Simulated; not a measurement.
# TeYbCd3Tm3, a composed functional: a self-consistent calculation at fixed positions

Program: an electronic-structure code (development build), plane waves with its own PAW datasets. The cell is a stack of two films. It was generated, and needn't be a real material.

## Input

Lengths are in Å, energies in eV and positions fractional. Keys for the starting density, mixing and convergence are left out.

```yaml
crystal:
  lattice:
    - [4.126852, 0.015665, -0.047015]
    - [0.015665, 4.166502, 0.007125]
    - [-0.153557, 0.023272, 13.358578]
  atoms:
    - { symbol: Te, position: [0.874449, 0.899535, 0.157213], spin: 0.0 }
    - { symbol: Yb, position: [0.37052, 0.366114, 0.142359], spin: 1.0 }
    - { symbol: Cd, position: [0.161291, 0.193649, 0.376244], spin: 0.0 }
    - { symbol: Cd, position: [0.228206, 0.139958, 0.608267], spin: 0.0 }
    - { symbol: Cd, position: [0.148309, 0.137826, 0.811377], spin: 0.0 }
    - { symbol: Tm, position: [0.701734, 0.630637, 0.490166], spin: 2.0 }
    - { symbol: Tm, position: [0.65299, 0.664564, 0.703033], spin: 2.0 }
    - { symbol: Tm, position: [0.667588, 0.640189, 0.923294], spin: 2.0 }
kpoints:
  mp_grid: { grid: [4, 4, 2], shift: [0.5, 0.5, 0.5] }
magnetization:
  spin_polarized: true
scf:
  occupations: { method: fermi_dirac }
hamiltonian:
  pseudopotentials: { kind: paw }
  xc: { exchange: r2scan, correlation: pbe }
basis:
  ecutwfc: 500
```

## Result

- Free energy: -84365.5869 eV per cell, -10545.6984 eV per atom (its zero depends on the PAW datasets)
- Energy extrapolated to zero smearing: -84365.3835 eV per cell
- Valence electrons: 169
- k-points at the start of the run: 16
- Spin: collinear
- Total spin moment of the cell: about 4.8 μB

Electrons near each atom are the smooth valence density's integral over a sphere (radii in Å: Te 1.40, Yb 1.40, Cd 1.40, Tm 1.40). The spheres may overlap, only waves up to 11 Å⁻¹ are summed, and the values aren't ionic charges. The spin moments are the program's own, from other spheres that don't overlap.

| Atom | Electrons | Spin moment, μB |
|---|---|---|
| Te 1 | 14.30 | 0.00 |
| Yb 2 | 22.11 | 0.01 |
| Cd 3 | 18.70 | 0.02 |
| Cd 4 | 18.85 | 0.00 |
| Cd 5 | 18.85 | -0.01 |
| Tm 6 | 20.76 | 1.49 |
| Tm 7 | 20.89 | 1.48 |
| Tm 8 | 20.75 | 1.46 |

Long-wave Fourier components of the smooth valence density, as its integral over the cell times exp(-iG·r), in electrons:

| h k l | d, Å | Re | Im |
|---|---|---|---|
| 0 0 1 | 13.356 | -7.63 | 16.0 |
| 0 0 2 | 6.678 | -4.12 | -13.1 |
| 0 0 3 | 4.452 | -27.6 | -11.4 |
| 0 1 0 | 4.166 | -10.5 | -3.75 |
| 1 0 0 | 4.126 | -9.55 | 0.38 |
| 0 1 1 | 3.981 | -23.0 | 5.63 |
| 0 1 -1 | 3.973 | 11.5 | 4.40 |
| 1 0 -1 | 3.968 | 4.79 | 11.3 |
| 1 0 1 | 3.917 | -19.0 | -0.92 |
| 1 0 -2 | 3.546 | -2.31 | 2.98 |
| 0 1 2 | 3.541 | -16.8 | 14.3 |
| 0 1 -2 | 3.529 | -15.4 | 12.8 |
| 1 0 2 | 3.475 | -13.3 | 32.8 |
| 0 0 4 | 3.339 | -33.6 | 29.8 |

This state isn't known to be the ground state. An open f shell has many self-consistent states, and a run often ends in a higher one.
